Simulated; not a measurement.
# O8Cr2Tl2, a composed functional: a self-consistent calculation at fixed positions

Program: an electronic-structure code (development build), plane waves with its own PAW datasets. The cell is disordered. It was generated, and needn't be a real material.

## Input

Lengths are in Å, energies in eV and positions fractional. Keys for the starting density, mixing and convergence are left out.

```yaml
crystal:
  lattice:
    - [5.341708, -0.483016, -0.434475]
    - [0.741075, 5.797126, -0.628904]
    - [0.830845, 0.58087, 5.154066]
  atoms:
    - { symbol: O, position: [0.861086, 0.487562, 0.185693] }
    - { symbol: O, position: [0.924143, 0.026639, 0.253361] }
    - { symbol: Cr, position: [0.652877, 0.253792, 0.532469] }
    - { symbol: Cr, position: [0.77202, 0.856078, 0.882503] }
    - { symbol: O, position: [0.146912, 0.27468, 0.191645] }
    - { symbol: O, position: [0.331908, 0.341878, 0.866414] }
    - { symbol: O, position: [0.225563, 0.982397, 0.042167] }
    - { symbol: O, position: [0.616918, 0.220137, 0.06659] }
    - { symbol: O, position: [0.946656, 0.493734, 0.707585] }
    - { symbol: O, position: [0.759032, 0.75907, 0.431976] }
    - { symbol: Tl, position: [0.232238, 0.95053, 0.577489] }
    - { symbol: Tl, position: [0.405858, 0.606867, 0.201658] }
kpoints:
  mp_grid: { grid: [4, 3, 4], shift: [0.0, 0.0, 0.0] }
magnetization:
  spin_polarized: false
scf:
  occupations: { method: gaussian, width: 0.0483 }
  lower_state_search: "off"
hamiltonian:
  pseudopotentials: { kind: paw }
  xc: { exchange: b88, correlation: pbe }
basis:
  ecutwfc: 420
```

## Result

- Free energy: -34258.5338 eV per cell, -2854.8778 eV per atom (its zero depends on the PAW datasets)
- Energy extrapolated to zero smearing: -34258.5214 eV per cell
- Valence electrons: 102
- k-points at the start of the run: 26
- Spin: not polarised

Electrons near each atom are the smooth valence density's integral over a sphere (radii in Å: O 0.95, Cr 1.40, Tl 1.40). The spheres may overlap, only waves up to 11 Å⁻¹ are summed, and the values aren't ionic charges.

| Atom | Electrons |
|---|---|
| O 1 | 5.26 |
| O 2 | 5.32 |
| Cr 3 | 12.64 |
| Cr 4 | 12.63 |
| O 5 | 5.26 |
| O 6 | 5.29 |
| O 7 | 5.35 |
| O 8 | 5.29 |
| O 9 | 5.27 |
| O 10 | 5.30 |
| Tl 11 | 11.21 |
| Tl 12 | 11.21 |

Long-wave Fourier components of the smooth valence density, as its integral over the cell times exp(-iG·r), in electrons:

| h k l | d, Å | Re | Im |
|---|---|---|---|
| 0 1 0 | 5.871 | 6.39 | -3.65 |
| 1 0 0 | 5.364 | -1.42 | 8.74 |
| 0 0 1 | 5.240 | 2.53 | -6.45 |
| 1 1 0 | 4.049 | 3.22 | 2.69 |
| 0 1 1 | 3.951 | -3.37 | 9.31 |
| 1 0 1 | 3.880 | -3.09 | -3.09 |
| 1 -1 0 | 3.876 | 6.62 | -7.31 |
| 0 1 -1 | 3.869 | 0.08 | -3.62 |
| 1 0 -1 | 3.629 | 3.97 | -4.87 |
| 1 1 1 | 3.310 | -16.8 | -6.51 |
| 1 -1 1 | 3.169 | 21.5 | 7.39 |
| 1 1 -1 | 3.108 | -0.62 | 16.6 |
| 1 -1 -1 | 3.066 | 2.98 | 14.1 |
| 0 2 0 | 2.935 | -1.42 | 11.4 |

This state isn't known to be the ground state.
